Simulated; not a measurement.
# Li4Ga4S8, r2SCAN: a self-consistent calculation at fixed positions

Program: an electronic-structure code (development build), plane waves with its own PAW datasets. The cell is disordered. It was generated, and needn't be a real material.

## Input

Lengths are in Å, energies in eV and positions fractional. Keys for the starting density, mixing and convergence are left out.

```yaml
crystal:
  lattice:
    - [6.89079, -1.468836, -1.82485]
    - [-0.938483, 6.475643, -0.334565]
    - [-0.814703, -1.238873, 7.87939]
  atoms:
    - { symbol: Li, position: [0.255458, 0.994961, 0.107133] }
    - { symbol: Li, position: [0.762185, 0.044409, 0.324739] }
    - { symbol: Li, position: [0.999456, 0.757093, 0.328963] }
    - { symbol: Li, position: [0.643878, 0.323903, 0.091263] }
    - { symbol: Ga, position: [0.143738, 0.108174, 0.675223] }
    - { symbol: Ga, position: [0.821375, 0.691613, 0.936254] }
    - { symbol: Ga, position: [0.590902, 0.359922, 0.427551] }
    - { symbol: Ga, position: [0.47675, 0.800112, 0.943243] }
    - { symbol: S, position: [0.458193, 0.602492, 0.211123] }
    - { symbol: S, position: [0.045361, 0.411241, 0.094621] }
    - { symbol: S, position: [0.554808, 0.260329, 0.727721] }
    - { symbol: S, position: [0.819878, 0.067552, 0.782841] }
    - { symbol: S, position: [0.173591, 0.250507, 0.365925] }
    - { symbol: S, position: [0.122186, 0.560624, 0.605586] }
    - { symbol: S, position: [0.508323, 0.662711, 0.62464] }
    - { symbol: S, position: [0.432028, 0.924403, 0.437307] }
kpoints:
  mp_grid: { grid: [3, 3, 3], shift: [0.0, 0.0, 0.0] }
magnetization:
  spin_polarized: false
scf:
  occupations: { method: fermi_dirac }
  lower_state_search: "off"
hamiltonian:
  pseudopotentials: { kind: paw }
  xc: r2scan
basis:
  ecutwfc: 500
```

## Result

- Free energy: -23226.7421 eV per cell, -1451.6714 eV per atom (its zero depends on the PAW datasets)
- Energy extrapolated to zero smearing: -23226.6066 eV per cell
- Valence electrons: 112
- k-points at the start of the run: 14
- Spin: not polarised

Electrons near each atom are the smooth valence density's integral over a sphere (radii in Å: Li 1.40, Ga 1.40, S 1.32). The spheres may overlap, only waves up to 11 Å⁻¹ are summed, and the values aren't ionic charges.

| Atom | Electrons |
|---|---|
| Li 1 | 2.43 |
| Li 2 | 2.45 |
| Li 3 | 2.44 |
| Li 4 | 2.50 |
| Ga 5 | 11.61 |
| Ga 6 | 11.69 |
| Ga 7 | 11.76 |
| Ga 8 | 11.69 |
| S 9 | 5.15 |
| S 10 | 5.05 |
| S 11 | 5.19 |
| S 12 | 5.03 |
| S 13 | 5.12 |
| S 14 | 5.05 |
| S 15 | 5.15 |
| S 16 | 5.13 |

Long-wave Fourier components of the smooth valence density, as the integral over the cell of the density times exp(-iG·r), in electrons:

| h k l | d, Å | Re | Im |
|---|---|---|---|
| 0 0 1 | 7.216 | -2.28 | 9.84 |
| 1 0 0 | 6.314 | -14.1 | 1.75 |
| 1 0 -1 | 6.118 | 4.87 | 6.26 |
| 0 1 0 | 5.874 | -1.81 | 2.10 |
| 1 -1 0 | 5.585 | 9.82 | -1.00 |
| 0 1 -1 | 5.501 | 3.68 | 12.9 |
| 1 -1 -1 | 4.525 | -0.66 | 2.05 |
| 1 -1 1 | 4.316 | -5.41 | 15.7 |
| 1 0 1 | 4.021 | 2.94 | 14.9 |
| 1 1 -1 | 3.998 | -22.2 | -3.37 |
| 0 1 1 | 3.974 | -3.34 | 32.5 |
| 1 0 -2 | 3.870 | 8.11 | 19.4 |
| 0 1 -2 | 3.639 | -0.45 | 13.9 |
| 1 1 0 | 3.626 | -0.63 | -14.5 |

This state isn't known to be the ground state.
